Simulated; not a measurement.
# LaPd2, r2SCAN: a self-consistent calculation at fixed positions

Program: an electronic-structure code (development build), plane waves with its own PAW datasets. The cell is strained, with displaced atoms. It was generated, and needn't be a real material.

## Input

Lengths are in Å, energies in eV and positions fractional. Keys for the starting density, mixing and convergence are left out.

```yaml
crystal:
  lattice:
    - [0.00238, 4.134782, -0.006003]
    - [4.132483, 0.00238, -0.013835]
    - [2.083713, 2.075646, -4.872041]
  atoms:
    - { symbol: La, position: [0.058247, 0.029639, 0.959731] }
    - { symbol: Pd, position: [0.746681, 0.229163, 0.50918] }
    - { symbol: Pd, position: [0.24792, 0.73107, 0.46361] }
kpoints:
  mp_grid: { grid: [5, 5, 4], shift: [0.0, 0.0, 0.0] }
magnetization:
  spin_polarized: false
scf:
  occupations: { method: tetrahedron }
  lower_state_search: "off"
hamiltonian:
  pseudopotentials: { kind: paw }
  xc: r2scan
basis:
  ecutwfc: 500
```

## Result

- Free energy: -20237.3561 eV per cell, -6745.7854 eV per atom (its zero depends on the PAW datasets)
- Valence electrons: 47
- k-points at the start of the run: 51
- Spin: not polarised

Electrons near each atom are the smooth valence density's integral over a sphere (radii in Å: La 1.40, Pd 1.40). The spheres may overlap, only waves up to 11 Å⁻¹ are summed, and the values aren't ionic charges.

| Atom | Electrons |
|---|---|
| La 1 | 8.12 |
| Pd 2 | 17.19 |
| Pd 3 | 17.18 |

Long-wave Fourier components of the smooth valence density, as its integral over the cell times exp(-iG·r), in electrons:

| h k l | d, Å | Re | Im |
|---|---|---|---|
| 0 0 1 | 4.862 | -23.3 | -0.78 |
| 0 1 1 | 3.812 | 9.22 | 1.16 |
| 1 0 1 | 3.809 | 1.68 | -0.99 |
| 1 0 0 | 3.801 | 5.00 | -1.96 |
| 0 1 0 | 3.794 | 5.59 | -0.98 |
| 1 1 1 | 2.925 | -18.3 | -6.29 |
| 1 -1 0 | 2.921 | -18.8 | 1.74 |
| 0 1 2 | 2.559 | -2.59 | -0.70 |
| 1 0 2 | 2.554 | 8.39 | 1.46 |
| 1 0 -1 | 2.547 | 5.30 | -1.85 |
| 0 1 -1 | 2.542 | -0.40 | -1.34 |
| 1 1 2 | 2.514 | 21.0 | 5.68 |
| 1 -1 -1 | 2.507 | 21.8 | -4.91 |
| 1 -1 1 | 2.501 | 22.3 | -0.26 |

This state isn't known to be the ground state.
